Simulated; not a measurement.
# Sn2TeNa6, HSE06: a self-consistent calculation at fixed positions

Program: an electronic-structure code (development build), plane waves with its own PAW datasets. The cell is a known structure type with other elements put in, at an estimated volume. It was generated, and needn't be a real material.

## Input

Lengths are in Å, energies in eV and positions fractional. Keys for the starting density, mixing and convergence are left out.

```yaml
crystal:
  lattice:
    - [0.0, 5.708193, 0.0]
    - [5.254733, -2.854096, 0.0]
    - [1.363936, 0.0, -9.619597]
  atoms:
    - { symbol: Sn, position: [0.14474, 0.28948, 0.75097] }
    - { symbol: Sn, position: [0.85526, 0.71052, 0.24903] }
    - { symbol: Te, position: [0.0, 0.0, 0.0] }
    - { symbol: Na, position: [0.4703, 0.9406, 0.7247] }
    - { symbol: Na, position: [0.5297, 0.0594, 0.2753] }
    - { symbol: Na, position: [0.2926, 0.5852, 0.0705] }
    - { symbol: Na, position: [0.7074, 0.4148, 0.9295] }
    - { symbol: Na, position: [0.1736, 0.3472, 0.4092] }
    - { symbol: Na, position: [0.8264, 0.6528, 0.5908] }
kpoints:
  mp_grid: { grid: [2, 2, 1], shift: [0, 0, 0] }
magnetization:
  spin_polarized: false
scf:
  occupations: { method: fermi_dirac }
hamiltonian:
  pseudopotentials: { kind: paw }
  xc: hse06
basis:
  ecutwfc: 420
```

## Result

The hybrid ran on the mesh above. Its free energy and density were then corrected to a 4×4×2 mesh, by adding the change that a PBE run showed between the two meshes.

- Free energy: -27961.6365 eV per cell, -3106.8485 eV per atom (its zero depends on the PAW datasets)
- Valence electrons: 98
- k-points at the start of the run: 3
- Spin: not polarised

Electrons near each atom are the smooth valence density's integral over a sphere (radii in Å: Sn 1.40, Te 1.40, Na 1.40). The spheres may overlap, only waves up to 11 Å⁻¹ are summed, and the values aren't ionic charges.

| Atom | Electrons |
|---|---|
| Sn 1 | 12.22 |
| Sn 2 | 12.22 |
| Te 3 | 14.25 |
| Na 4 | 8.21 |
| Na 5 | 8.21 |
| Na 6 | 8.21 |
| Na 7 | 8.21 |
| Na 8 | 8.19 |
| Na 9 | 8.19 |

Long-wave Fourier components of the smooth valence density, as its integral over the cell times exp(-iG·r), in electrons:

| h k l | d, Å | Re | Im |
|---|---|---|---|
| 0 0 1 | 9.620 | 13.5 | 0.00 |
| 0 1 0 | 5.203 | -0.49 | 0.00 |
| 1 0 0 | 5.005 | 14.7 | 0.00 |
| 1 -1 0 | 5.005 | 14.7 | 0.00 |
| 0 1 1 | 4.871 | 18.4 | 0.00 |
| 0 0 2 | 4.810 | -8.19 | 0.00 |
| 1 0 1 | 4.568 | 11.7 | 0.00 |
| 1 -1 -1 | 4.568 | 11.7 | 0.00 |
| 0 1 -1 | 4.329 | -6.41 | 0.00 |
| 1 0 -1 | 4.322 | -0.90 | 0.00 |
| 1 -1 1 | 4.322 | -0.90 | 0.00 |
| 0 1 2 | 3.808 | 10.1 | 0.00 |
| 1 0 2 | 3.591 | 13.3 | 0.00 |
| 1 -1 -2 | 3.591 | 13.3 | 0.00 |

This state isn't known to be the ground state.
